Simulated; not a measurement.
# K4Pt3Cl, a composed functional: a self-consistent calculation at fixed positions

Program: an electronic-structure code (development build), plane waves with its own PAW datasets. The cell is a known structure type with other elements put in, then strained and with its atoms displaced. It was generated, and needn't be a real material.

## Input

Lengths are in Å, energies in eV and positions fractional. Keys for the starting density, mixing and convergence are left out.

```yaml
crystal:
  lattice:
    - [6.299609, 0.023398, 0.037393]
    - [0.023398, 6.27408, 0.083492]
    - [0.037393, 0.083492, 6.343349]
  atoms:
    - { symbol: K, position: [0.981247, 0.009795, 0.010005] }
    - { symbol: K, position: [0.441803, 0.464363, 0.999119] }
    - { symbol: K, position: [0.474367, 0.985672, 0.535107] }
    - { symbol: K, position: [0.063393, 0.498305, 0.488419] }
    - { symbol: Pt, position: [0.015736, 0.43899, 0.041878] }
    - { symbol: Pt, position: [0.040369, 0.016958, 0.506664] }
    - { symbol: Pt, position: [0.411577, 0.056626, 0.968546] }
    - { symbol: Cl, position: [0.500865, 0.541184, 0.512042] }
kpoints:
  mp_grid: { grid: [2, 2, 2], shift: [0, 0, 0] }
magnetization:
  spin_polarized: false
scf:
  occupations: { method: fermi_dirac, width: 0.0266 }
hamiltonian:
  pseudopotentials: { kind: paw }
  xc: { exchange: pbe, correlation: pbe, exx: { coeff: 0.239 } }
basis:
  ecutwfc: 420
```

## Result

The hybrid ran on the mesh above. Its free energy and density were then corrected to a 3×3×3 mesh, by adding the change that a PBE run showed between the two meshes.

- Free energy: -44799.2401 eV per cell, -5599.9050 eV per atom (its zero depends on the PAW datasets)
- Valence electrons: 97
- k-points at the start of the run: 8
- Spin: not polarised

Electrons near each atom are the smooth valence density's integral over a sphere (radii in Å: K 1.40, Pt 1.40, Cl 1.28). The spheres may overlap, only waves up to 11 Å⁻¹ are summed, and the values aren't ionic charges.

| Atom | Electrons |
|---|---|
| K 1 | 7.98 |
| K 2 | 8.01 |
| K 3 | 7.95 |
| K 4 | 7.92 |
| Pt 5 | 16.87 |
| Pt 6 | 16.84 |
| Pt 7 | 16.88 |
| Cl 8 | 6.25 |

Long-wave Fourier components of the smooth valence density, as its integral over the cell times exp(-iG·r), in electrons:

| h k l | d, Å | Re | Im |
|---|---|---|---|
| 0 0 1 | 6.341 | 9.17 | 0.80 |
| 1 0 0 | 6.299 | 11.7 | -20.2 |
| 0 1 0 | 6.272 | 10.3 | -13.4 |
| 0 1 1 | 4.519 | -9.10 | -4.57 |
| 1 0 1 | 4.495 | -4.72 | -11.6 |
| 1 1 0 | 4.461 | -9.60 | -8.48 |
| 1 0 -1 | 4.443 | -7.39 | 5.00 |
| 1 -1 0 | 4.429 | -1.77 | -1.18 |
| 0 1 -1 | 4.402 | -7.87 | -20.0 |
| 1 1 1 | 3.696 | -18.6 | 2.95 |
| 1 -1 -1 | 3.649 | -16.8 | -4.55 |
| 1 -1 1 | 3.613 | -9.08 | -2.41 |
| 1 1 -1 | 3.603 | -18.9 | 2.17 |
| 0 0 2 | 3.171 | 56.5 | -4.99 |

This state isn't known to be the ground state.
